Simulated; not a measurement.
# ErSe2Rb, r2SCAN: a self-consistent calculation at fixed positions

Program: an electronic-structure code (development build), plane waves with its own PAW datasets. The cell is a known structure type with other elements put in, at an estimated volume. It was generated, and needn't be a real material.

## Input

Lengths are in Å, energies in eV and positions fractional. Keys for the starting density, mixing and convergence are left out.

```yaml
crystal:
  lattice:
    - [4.145428, 0.0, 0.0]
    - [-2.072714, 3.590047, 0.0]
    - [0.0, -2.393362, 7.826137]
  atoms:
    - { symbol: Er, position: [0.5, 0.0, 0.5] }
    - { symbol: Se, position: [0.2311, 0.4622, 0.6933] }
    - { symbol: Se, position: [0.7689, 0.5378, 0.3067] }
    - { symbol: Rb, position: [0.0, 0.0, 0.0] }
kpoints:
  mp_grid: { grid: [5, 5, 3], shift: [0.0, 0.0, 0.5] }
magnetization:
  spin_polarized: false
scf:
  occupations: { method: fermi_dirac, width: 0.1249 }
  lower_state_search: standard
hamiltonian:
  pseudopotentials: { kind: paw }
  xc: r2scan
basis:
  ecutwfc: 500
```

## Result

- Free energy: -26338.3493 eV per cell, -6584.5873 eV per atom (its zero depends on the PAW datasets)
- Energy extrapolated to zero smearing: -26338.1068 eV per cell
- Valence electrons: 63
- k-points at the start of the run: 24
- Spin: not polarised

Electrons near each atom are the smooth valence density's integral over a sphere (radii in Å: Er 1.40, Se 1.40, Rb 1.40). The spheres may overlap, only waves up to 11 Å⁻¹ are summed, and the values aren't ionic charges.

| Atom | Electrons |
|---|---|
| Er 1 | 19.92 |
| Se 2 | 15.16 |
| Se 3 | 15.16 |
| Rb 4 | 7.48 |

Long-wave Fourier components of the smooth valence density, as its integral over the cell times exp(-iG·r), in electrons:

| h k l | d, Å | Re | Im |
|---|---|---|---|
| 0 0 1 | 7.826 | -23.1 | 0.00 |
| 0 0 2 | 3.913 | 2.87 | 0.00 |
| 0 1 -1 | 3.549 | -7.97 | 0.00 |
| 1 0 0 | 3.549 | -7.98 | 0.00 |
| 1 -1 0 | 3.549 | -7.98 | 0.00 |
| 0 1 0 | 3.433 | -2.58 | 0.00 |
| 1 0 -1 | 3.433 | -2.60 | 0.00 |
| 1 -1 1 | 3.433 | -2.60 | 0.00 |
| 0 1 -2 | 3.063 | 38.7 | 0.00 |
| 1 0 1 | 3.063 | 38.7 | 0.00 |
| 1 -1 -1 | 3.063 | 38.7 | 0.00 |
| 0 1 1 | 2.852 | 1.71 | 0.00 |
| 1 0 -2 | 2.852 | 1.72 | 0.00 |
| 1 -1 2 | 2.852 | 1.72 | 0.00 |

This state isn't known to be the ground state.
